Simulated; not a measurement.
# S4GePbCu2, r2SCAN: a self-consistent calculation at fixed positions

Program: an electronic-structure code (development build), plane waves with its own PAW datasets. The cell is a known structure type with other elements put in, at an estimated volume. It was generated, and needn't be a real material.

## Input

Lengths are in Å, energies in eV and positions fractional. Keys for the starting density, mixing and convergence are left out.

```yaml
crystal:
  lattice:
    - [0.0, 5.59448321, 0.0]
    - [5.59448321, 0.0, 0.0]
    - [2.79724161, 2.79724161, -5.37411092]
  atoms:
    - { symbol: S, position: [0.4, 0.4, 0.7358] }
    - { symbol: S, position: [0.6, 0.1358, 0.2642] }
    - { symbol: S, position: [0.8642, 0.8642, 0.7358] }
    - { symbol: S, position: [0.1358, 0.6, 0.2642] }
    - { symbol: Ge, position: [0.5, 0.5, 0.0] }
    - { symbol: Pb, position: [0.0, 0.0, 0.0] }
    - { symbol: Cu, position: [0.75, 0.25, 0.5] }
    - { symbol: Cu, position: [0.25, 0.75, 0.5] }
kpoints:
  mp_grid: { grid: [4, 4, 4], shift: [0.0, 0.0, 0.0] }
magnetization:
  spin_polarized: false
scf:
  occupations: { method: fermi_dirac, width: 0.073 }
  lower_state_search: "off"
hamiltonian:
  pseudopotentials: { kind: paw }
  xc: r2scan
basis:
  ecutwfc: 500
```

## Result

- Free energy: -33111.4815 eV per cell, -4138.9352 eV per atom (its zero depends on the PAW datasets)
- Energy extrapolated to zero smearing: -33111.4710 eV per cell
- Valence electrons: 90
- k-points at the start of the run: 13
- Spin: not polarised

Electrons near each atom are the smooth valence density's integral over a sphere (radii in Å: S 1.32, Ge 1.40, Pb 1.40, Cu 1.40). The spheres may overlap, only waves up to 11 Å⁻¹ are summed, and the values aren't ionic charges.

| Atom | Electrons |
|---|---|
| S 1 | 5.45 |
| S 2 | 5.45 |
| S 3 | 5.45 |
| S 4 | 5.45 |
| Ge 5 | 13.01 |
| Pb 6 | 12.12 |
| Cu 7 | 18.58 |
| Cu 8 | 18.58 |

Long-wave Fourier components of the smooth valence density, as the integral over the cell of the density times exp(-iG·r), in electrons:

| h k l | d, Å | Re | Im |
|---|---|---|---|
| 0 0 1 | 5.374 | -13.1 | 0.00 |
| 0 1 0 | 4.963 | -2.42 | 0.00 |
| 0 1 1 | 4.963 | -2.42 | 0.00 |
| 1 0 0 | 4.963 | -2.42 | 0.00 |
| 1 0 1 | 4.963 | -2.42 | 0.00 |
| 1 1 1 | 3.956 | -11.8 | 0.00 |
| 1 -1 0 | 3.956 | -11.8 | 0.00 |
| 1 1 2 | 3.186 | 47.7 | -11.4 |
| 1 1 0 | 3.186 | 47.7 | 11.4 |
| 1 -1 1 | 3.186 | 47.7 | 11.4 |
| 1 -1 -1 | 3.186 | 47.7 | -11.4 |
| 0 1 2 | 3.017 | -1.02 | 0.00 |
| 0 1 -1 | 3.017 | -1.02 | 0.00 |
| 1 0 2 | 3.017 | -1.02 | 0.00 |

This state isn't known to be the ground state.
